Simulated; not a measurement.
# IP4O6K, LDA: a self-consistent calculation at fixed positions

Program: an electronic-structure code (development build), plane waves with its own PAW datasets. The cell is a known structure type with other elements put in, then strained and with its atoms displaced. It was generated, and needn't be a real material.

## Input

Lengths are in Å, energies in eV and positions fractional. Keys for the starting density, mixing and convergence are left out.

```yaml
crystal:
  lattice:
    - [2.645113, 4.407492, 0.046366]
    - [-2.667369, 4.420341, -0.022028]
    - [0.118746, 0.024397, 9.288888]
  atoms:
    - { symbol: I, position: [0.018929, 0.974322, 0.007877] }
    - { symbol: P, position: [0.352512, 0.348095, 0.218802] }
    - { symbol: P, position: [0.676032, 0.652625, 0.209879] }
    - { symbol: P, position: [0.322311, 0.346198, 0.787188] }
    - { symbol: P, position: [0.689666, 0.666017, 0.795005] }
    - { symbol: O, position: [0.493513, 0.495851, 0.318737] }
    - { symbol: O, position: [0.496433, 0.981025, 0.32975] }
    - { symbol: O, position: [0.031002, 0.483651, 0.317296] }
    - { symbol: O, position: [0.008497, 0.479178, 0.689096] }
    - { symbol: O, position: [0.503172, 0.015568, 0.657996] }
    - { symbol: O, position: [0.492903, 0.493399, 0.690794] }
    - { symbol: K, position: [0.971855, 0.019085, 0.496081] }
kpoints:
  mp_grid: { grid: [4, 4, 2], shift: [0.5, 0.0, 0.5] }
magnetization:
  spin_polarized: false
scf:
  occupations: { method: fermi_dirac }
  lower_state_search: "off"
hamiltonian:
  pseudopotentials: { kind: paw }
  xc: lda
basis:
  ecutwfc: 420
```

## Result

- Free energy: -15087.6157 eV per cell, -1257.3013 eV per atom (its zero depends on the PAW datasets)
- Energy extrapolated to zero smearing: -15087.6157 eV per cell
- Valence electrons: 82
- k-points at the start of the run: 16
- Spin: not polarised

Electrons near each atom are the smooth valence density's integral over a sphere (radii in Å: I 1.40, P 1.39, O 0.95, K 1.40). The spheres may overlap, only waves up to 11 Å⁻¹ are summed, and the values aren't ionic charges.

| Atom | Electrons |
|---|---|
| I 1 | 15.05 |
| P 2 | 6.09 |
| P 3 | 4.94 |
| P 4 | 5.82 |
| P 5 | 4.84 |
| O 6 | 5.85 |
| O 7 | 5.57 |
| O 8 | 5.69 |
| O 9 | 5.77 |
| O 10 | 5.51 |
| O 11 | 5.73 |
| K 12 | 7.79 |

Long-wave Fourier components of the smooth valence density, as its integral over the cell times exp(-iG·r), in electrons:

| h k l | d, Å | Re | Im |
|---|---|---|---|
| 0 0 1 | 9.287 | -3.24 | -1.07 |
| 0 0 2 | 4.643 | -9.83 | -0.33 |
| 0 1 0 | 4.561 | 2.77 | -0.09 |
| 1 0 0 | 4.541 | 3.49 | -1.90 |
| 1 1 0 | 4.414 | 3.77 | 2.21 |
| 0 1 -1 | 4.125 | 6.21 | 4.44 |
| 1 0 1 | 4.120 | 9.66 | -1.62 |
| 0 1 1 | 4.063 | 8.49 | 2.63 |
| 1 0 -1 | 4.040 | 11.0 | -1.68 |
| 1 1 1 | 3.995 | 9.66 | -1.51 |
| 1 1 -1 | 3.978 | 10.5 | 1.07 |
| 1 0 2 | 3.287 | 24.2 | 0.28 |
| 0 1 -2 | 3.286 | 28.9 | 3.90 |
| 0 1 2 | 3.223 | 26.8 | 0.27 |

This state isn't known to be the ground state.
